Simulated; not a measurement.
# ScMn4Al8, r2SCAN +U: a self-consistent calculation at fixed positions

Program: an electronic-structure code (development build), plane waves with its own PAW datasets. The cell is strained, with displaced atoms. It was generated, and needn't be a real material.

## Input

Lengths are in Å, energies in eV and positions fractional. Keys for the starting density, mixing and convergence are left out.

```yaml
crystal:
  lattice:
    - [0.000405, -0.018154, 5.170177]
    - [4.447797, -4.42217, 2.601169]
    - [4.457981, 4.43276, -2.600467]
  atoms:
    - { symbol: Sc, position: [0.044187, 0.958079, 0.004664] }
    - { symbol: Mn, position: [0.497414, 0.000813, 0.52333] }
    - { symbol: Mn, position: [0.494241, 0.512346, 0.973726] }
    - { symbol: Mn, position: [0.011159, 0.999174, 0.523145] }
    - { symbol: Mn, position: [0.074978, 0.506737, 0.994394] }
    - { symbol: Al, position: [0.545936, 0.756509, 0.828544] }
    - { symbol: Al, position: [0.261339, 0.242672, 0.743418] }
    - { symbol: Al, position: [0.500642, 0.112188, 0.196796] }
    - { symbol: Al, position: [0.69933, 0.785803, 0.27071] }
    - { symbol: Al, position: [0.151893, 0.281751, 0.382218] }
    - { symbol: Al, position: [0.316002, 0.681769, 0.330024] }
    - { symbol: Al, position: [0.057957, 0.657316, 0.66545] }
    - { symbol: Al, position: [0.635257, 0.414683, 0.594368] }
kpoints:
  mp_grid: { grid: [4, 3, 3], shift: [0.0, 0.0, 0.5] }
magnetization:
  spin_polarized: false
scf:
  occupations: { method: fermi_dirac }
  lower_state_search: "off"
hamiltonian:
  pseudopotentials: { kind: paw }
  xc: r2scan
  hubbard:
    projectors: all-electron-ortho-atomic
    sites: [{ species: Mn, l: d, u_eff: 3.76 }]
basis:
  ecutwfc: 500
```

## Result

- Free energy: -22059.5998 eV per cell, -1696.8923 eV per atom (its zero depends on the PAW datasets)
- Energy extrapolated to zero smearing: -22059.5026 eV per cell
- Valence electrons: 95
- k-points at the start of the run: 19
- Spin: not polarised

Electrons near each atom are the smooth valence density's integral over a sphere (radii in Å: Sc 1.40, Mn 1.40, Al 1.40). The spheres may overlap, only waves up to 11 Å⁻¹ are summed, and the values aren't ionic charges.

| Atom | Electrons |
|---|---|
| Sc 1 | 9.50 |
| Mn 2 | 15.10 |
| Mn 3 | 14.84 |
| Mn 4 | 14.69 |
| Mn 5 | 14.74 |
| Al 6 | 2.50 |
| Al 7 | 2.53 |
| Al 8 | 2.51 |
| Al 9 | 2.61 |
| Al 10 | 2.61 |
| Al 11 | 2.41 |
| Al 12 | 2.42 |
| Al 13 | 2.16 |

Eigenvalues of the Hubbard occupation matrices (for one spin):

- Mn 2 3d: 0.26 0.40 0.79 0.80 0.83
- Mn 3 3d: 0.20 0.33 0.77 0.82 0.89
- Mn 4 3d: 0.12 0.27 0.83 0.86 0.87
- Mn 5 3d: 0.21 0.30 0.78 0.84 0.87

Long-wave Fourier components of the smooth valence density, as its integral over the cell times exp(-iG·r), in electrons:

| h k l | d, Å | Re | Im |
|---|---|---|---|
| 0 0 1 | 6.280 | 5.47 | 6.05 |
| 0 1 0 | 6.265 | 7.18 | 5.37 |
| 1 1 -1 | 4.476 | 8.15 | 4.08 |
| 1 1 0 | 4.472 | 6.43 | 4.48 |
| 1 0 -1 | 4.471 | 4.81 | -5.64 |
| 0 1 1 | 4.453 | -39.5 | 3.32 |
| 1 0 0 | 4.449 | 3.61 | -11.3 |
| 0 1 -1 | 4.418 | -39.8 | 5.47 |
| 1 0 -2 | 3.159 | 5.55 | -4.15 |
| 1 2 0 | 3.155 | 3.43 | -2.35 |
| 1 1 -2 | 3.154 | 8.07 | 1.47 |
| 1 2 -1 | 3.151 | 5.31 | -1.10 |
| 1 1 1 | 3.149 | 7.66 | 7.06 |
| 1 -1 -1 | 3.145 | 5.64 | 2.03 |

This state isn't known to be the ground state.
